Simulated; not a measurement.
# YFeO2, r2SCAN: a self-consistent calculation at fixed positions

Program: an electronic-structure code (development build), plane waves with its own PAW datasets. The cell is a known structure type with other elements put in, then strained and with its atoms displaced. It was generated, and needn't be a real material.

## Input

Lengths are in Å, energies in eV and positions fractional. Keys for the starting density, mixing and convergence are left out.

```yaml
crystal:
  lattice:
    - [0.851108, -3.296513, 0.038428]
    - [5.865025, 3.328192, 0.011524]
    - [0.013403, -1.792428, 2.908288]
  atoms:
    - { symbol: "Y", position: [0.998852, 0.985006, 0.051376] }
    - { symbol: Fe, position: [0.524791, 0.516558, 0.468903] }
    - { symbol: O, position: [0.163862, 0.315541, 0.084567] }
    - { symbol: O, position: [0.91116, 0.641999, 0.871959] }
kpoints:
  mp_grid: { grid: [6, 3, 6], shift: [0.0, 0.0, 0.0] }
magnetization:
  spin_polarized: true
scf:
  occupations: { method: tetrahedron }
hamiltonian:
  pseudopotentials: { kind: paw }
  xc: r2scan
basis:
  ecutwfc: 500
```

## Result

- Free energy: -9483.7351 eV per cell, -2370.9338 eV per atom (its zero depends on the PAW datasets)
- Valence electrons: 39
- k-points at the start of the run: 56
- Spin: collinear
- Total spin moment of the cell: about 4.9 μB

Electrons near each atom are the smooth valence density's integral over a sphere (radii in Å: Y 1.40, Fe 1.40, O 0.95). The spheres may overlap, only waves up to 11 Å⁻¹ are summed, and the values aren't ionic charges. The spin moments are the program's own, from other spheres that don't overlap.

| Atom | Electrons | Spin moment, μB |
|---|---|---|
| Y 1 | 9.06 | 0.07 |
| Fe 2 | 15.00 | 3.75 |
| O 3 | 5.62 | 0.22 |
| O 4 | 5.70 | 0.24 |

Long-wave Fourier components of the smooth valence density, as its integral over the cell times exp(-iG·r), in electrons:

| h k l | d, Å | Re | Im |
|---|---|---|---|
| 0 1 0 | 6.443 | -11.4 | 1.52 |
| 0 2 0 | 3.221 | 12.6 | -2.41 |
| 1 -1 1 | 2.938 | 0.67 | -5.30 |
| 0 0 1 | 2.890 | 0.90 | -2.75 |
| 1 0 0 | 2.876 | 0.21 | 0.30 |
| 1 0 1 | 2.839 | 16.5 | -1.21 |
| 1 -1 0 | 2.793 | 17.6 | -1.74 |
| 0 1 -1 | 2.792 | 15.8 | -1.25 |
| 1 -2 1 | 2.533 | 6.60 | 3.15 |
| 0 1 1 | 2.506 | 6.96 | -2.03 |
| 1 1 0 | 2.486 | 6.19 | -1.41 |
| 1 1 1 | 2.354 | -12.5 | -0.43 |
| 1 -2 0 | 2.333 | -11.9 | 2.16 |
| 0 2 -1 | 2.325 | -12.1 | 4.71 |

This state isn't known to be the ground state.
